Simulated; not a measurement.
# PrPb3, a composed functional: a self-consistent calculation at fixed positions

Program: an electronic-structure code (development build), plane waves with its own PAW datasets. The cell matches entry 1539056 of the Crystallography Open Database, at 0.969 times its volume per atom.

## Input

Lengths are in Å, energies in eV and positions fractional. Keys for the starting density, mixing and convergence are left out.

```yaml
crystal:
  lattice:
    - [4.8155014, 0.0, 0.0]
    - [0.0, 4.8155014, 0.0]
    - [0.0, 0.0, 4.8155014]
  atoms:
    - { symbol: Pr, position: [0.0, 0.0, 0.0], spin: 2.0 }
    - { symbol: Pb, position: [0.0, 0.5, 0.5] }
    - { symbol: Pb, position: [0.5, 0.0, 0.5] }
    - { symbol: Pb, position: [0.5, 0.5, 0.0] }
kpoints:
  mp_grid: { grid: [4, 4, 4], shift: [0, 0, 0] }
magnetization:
  spin_polarized: true
scf:
  occupations: { method: gaussian, width: 0.0396 }
hamiltonian:
  pseudopotentials: { kind: paw }
  xc:
    exchange: hjs_pbesol
    correlation: pbesol
    exx: { coeff: 0.213, omega: 0.293 }
basis:
  ecutwfc: 420
```

## Result

- Free energy: -42239.9338 eV per cell, -10559.9834 eV per atom (its zero depends on the PAW datasets)
- Energy extrapolated to zero smearing: -42239.9325 eV per cell
- Valence electrons: 55
- k-points at the start of the run: 10
- Spin: collinear
- Total spin moment of the cell: about 2.3 μB

Electrons near each atom are the smooth valence density's integral over a sphere (radii in Å: Pr 1.40, Pb 1.40). The spheres may overlap, only waves up to 11 Å⁻¹ are summed, and the values aren't ionic charges. The spin moments are the program's own, from other spheres that don't overlap.

| Atom | Electrons | Spin moment, μB |
|---|---|---|
| Pr 1 | 10.38 | 2.11 |
| Pb 2 | 12.09 | 0.03 |
| Pb 3 | 12.08 | 0.01 |
| Pb 4 | 12.09 | 0.03 |

Long-wave Fourier components of the smooth valence density, as its integral over the cell times exp(-iG·r), in electrons:

| h k l | d, Å | Re | Im |
|---|---|---|---|
| 0 0 1 | 4.816 | -1.70 | 0.00 |
| 0 1 0 | 4.816 | -1.71 | 0.00 |
| 1 0 0 | 4.816 | -1.70 | 0.00 |
| 0 1 1 | 3.405 | -1.99 | 0.00 |
| 0 1 -1 | 3.405 | -1.99 | 0.00 |
| 1 0 1 | 3.405 | -1.98 | 0.00 |
| 1 0 -1 | 3.405 | -2.01 | 0.00 |
| 1 1 0 | 3.405 | -1.99 | 0.00 |
| 1 -1 0 | 3.405 | -1.99 | 0.00 |
| 1 1 1 | 2.780 | 25.5 | 0.00 |
| 1 1 -1 | 2.780 | 25.5 | 0.00 |
| 1 -1 1 | 2.780 | 25.5 | 0.00 |
| 1 -1 -1 | 2.780 | 25.5 | 0.00 |
| 0 0 2 | 2.408 | 20.9 | 0.00 |

This state isn't known to be the ground state. An open f shell has many self-consistent states, and a run often ends in a higher one.
